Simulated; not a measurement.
# Ca7N2Tl3, a composed functional: a self-consistent calculation at fixed positions

Program: an electronic-structure code (development build), plane waves with its own PAW datasets. The cell is strained, with displaced atoms. It was generated, and needn't be a real material.

## Input

Lengths are in Å, energies in eV and positions fractional. Keys for the starting density, mixing and convergence are left out.

```yaml
crystal:
  lattice:
    - [4.962345, 0.002172, -0.119285]
    - [2.475684, -12.72019, -0.117806]
    - [0.118799, -0.022927, -5.050032]
  atoms:
    - { symbol: Ca, position: [0.959499, 0.990165, 0.013025] }
    - { symbol: "N", position: [0.120905, 0.802713, 0.005738] }
    - { symbol: "N", position: [0.899279, 0.195319, 0.031031] }
    - { symbol: Ca, position: [0.410904, 0.191119, 0.016925] }
    - { symbol: Ca, position: [0.609666, 0.787915, 0.944021] }
    - { symbol: Ca, position: [0.172577, 0.609309, 0.012551] }
    - { symbol: Ca, position: [0.795007, 0.396121, 0.983864] }
    - { symbol: Tl, position: [0.306494, 0.419756, 0.516167] }
    - { symbol: Tl, position: [0.701169, 0.581776, 0.508978] }
    - { symbol: Tl, position: [0.498439, 0.993819, 0.514825] }
    - { symbol: Ca, position: [0.113298, 0.806196, 0.481104] }
    - { symbol: Ca, position: [0.902423, 0.207071, 0.513098] }
kpoints:
  mp_grid: { grid: [4, 2, 4], shift: [0.0, 0.5, 0.0] }
magnetization:
  spin_polarized: false
scf:
  occupations: { method: fermi_dirac }
  lower_state_search: "off"
hamiltonian:
  pseudopotentials: { kind: paw }
  xc:
    exchange: { pbe: { weight: 1.0, kappa: 0.539, mu: 0.2221 } }
    correlation: lda
basis:
  ecutwfc: 420
```

## Result

- Free energy: -48222.1803 eV per cell, -4018.5150 eV per atom (its zero depends on the PAW datasets)
- Energy extrapolated to zero smearing: -48222.0439 eV per cell
- Valence electrons: 119
- k-points at the start of the run: 16
- Spin: not polarised

Electrons near each atom are the smooth valence density's integral over a sphere (radii in Å: Ca 1.40, N 1.02, Tl 1.40). The spheres may overlap, only waves up to 11 Å⁻¹ are summed, and the values aren't ionic charges.

| Atom | Electrons |
|---|---|
| Ca 1 | 8.49 |
| N 2 | 4.74 |
| N 3 | 4.70 |
| Ca 4 | 8.49 |
| Ca 5 | 8.51 |
| Ca 6 | 8.47 |
| Ca 7 | 8.44 |
| Tl 8 | 11.36 |
| Tl 9 | 11.37 |
| Tl 10 | 11.37 |
| Ca 11 | 8.50 |
| Ca 12 | 8.47 |

Long-wave Fourier components of the smooth valence density, as its integral over the cell times exp(-iG·r), in electrons:

| h k l | d, Å | Re | Im |
|---|---|---|---|
| 0 1 0 | 12.721 | 0.10 | 1.59 |
| 0 2 0 | 6.360 | 0.26 | 0.88 |
| 0 0 1 | 5.046 | 1.29 | 2.59 |
| 1 0 0 | 4.868 | 3.08 | 2.33 |
| 1 1 0 | 4.865 | 6.06 | 0.72 |
| 0 1 1 | 4.705 | 4.42 | -0.99 |
| 0 1 -1 | 4.676 | 7.32 | 1.75 |
| 1 -1 0 | 4.282 | -4.19 | -0.43 |
| 1 2 0 | 4.278 | -3.34 | 1.55 |
| 0 3 0 | 4.240 | -8.48 | 1.20 |
| 0 2 1 | 3.971 | -17.5 | -1.99 |
| 0 2 -1 | 3.935 | -11.9 | -2.88 |
| 1 1 1 | 3.590 | 10.3 | -0.18 |
| 1 0 1 | 3.585 | 7.83 | -1.33 |

This state isn't known to be the ground state.
